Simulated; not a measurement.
# Ru3Tm, a composed functional: a self-consistent calculation at fixed positions

Program: an electronic-structure code (development build), plane waves with its own PAW datasets. The cell is a known structure type with other elements put in, at an estimated volume. It was generated, and needn't be a real material.

## Input

Lengths are in Å, energies in eV and positions fractional. Keys for the starting density, mixing and convergence are left out.

```yaml
crystal:
  lattice:
    - [3.864306, 0.0, 0.0]
    - [0.0, 3.864306, 0.0]
    - [0.0, 0.0, 3.864306]
  atoms:
    - { symbol: Ru, position: [0.0, 0.5, 0.5] }
    - { symbol: Ru, position: [0.5, 0.0, 0.5] }
    - { symbol: Ru, position: [0.5, 0.5, 0.0] }
    - { symbol: Tm, position: [0.0, 0.0, 0.0] }
kpoints:
  mp_grid: { grid: [5, 5, 5], shift: [0.5, 0.5, 0.5] }
magnetization:
  spin_polarized: false
scf:
  occupations: { method: gaussian, width: 0.0233 }
  lower_state_search: standard
hamiltonian:
  pseudopotentials: { kind: paw }
  xc: { exchange: r2scan, correlation: pbe }
basis:
  ecutwfc: 500
```

## Result

- Free energy: -30588.9379 eV per cell, -7647.2345 eV per atom (its zero depends on the PAW datasets)
- Energy extrapolated to zero smearing: -30588.9363 eV per cell
- Valence electrons: 71
- k-points at the start of the run: 10
- Spin: not polarised

Electrons near each atom are the smooth valence density's integral over a sphere (radii in Å: Ru 1.40, Tm 1.40). The spheres may overlap, only waves up to 11 Å⁻¹ are summed, and the values aren't ionic charges.

| Atom | Electrons |
|---|---|
| Ru 1 | 15.45 |
| Ru 2 | 15.45 |
| Ru 3 | 15.45 |
| Tm 4 | 21.58 |

Long-wave Fourier components of the smooth valence density, as its integral over the cell times exp(-iG·r), in electrons:

| h k l | d, Å | Re | Im |
|---|---|---|---|
| 0 0 1 | 3.864 | 6.28 | 0.00 |
| 0 1 0 | 3.864 | 6.28 | 0.00 |
| 1 0 0 | 3.864 | 6.28 | 0.00 |
| 0 1 1 | 2.732 | 6.00 | 0.00 |
| 0 1 -1 | 2.732 | 6.00 | 0.00 |
| 1 0 1 | 2.732 | 6.00 | 0.00 |
| 1 0 -1 | 2.732 | 6.00 | 0.00 |
| 1 1 0 | 2.732 | 6.00 | 0.00 |
| 1 -1 0 | 2.732 | 6.00 | 0.00 |
| 1 1 1 | 2.231 | 33.2 | 0.00 |
| 1 1 -1 | 2.231 | 33.2 | 0.00 |
| 1 -1 1 | 2.231 | 33.2 | 0.00 |
| 1 -1 -1 | 2.231 | 33.2 | 0.00 |
| 0 0 2 | 1.932 | 27.3 | 0.00 |

This state isn't known to be the ground state.
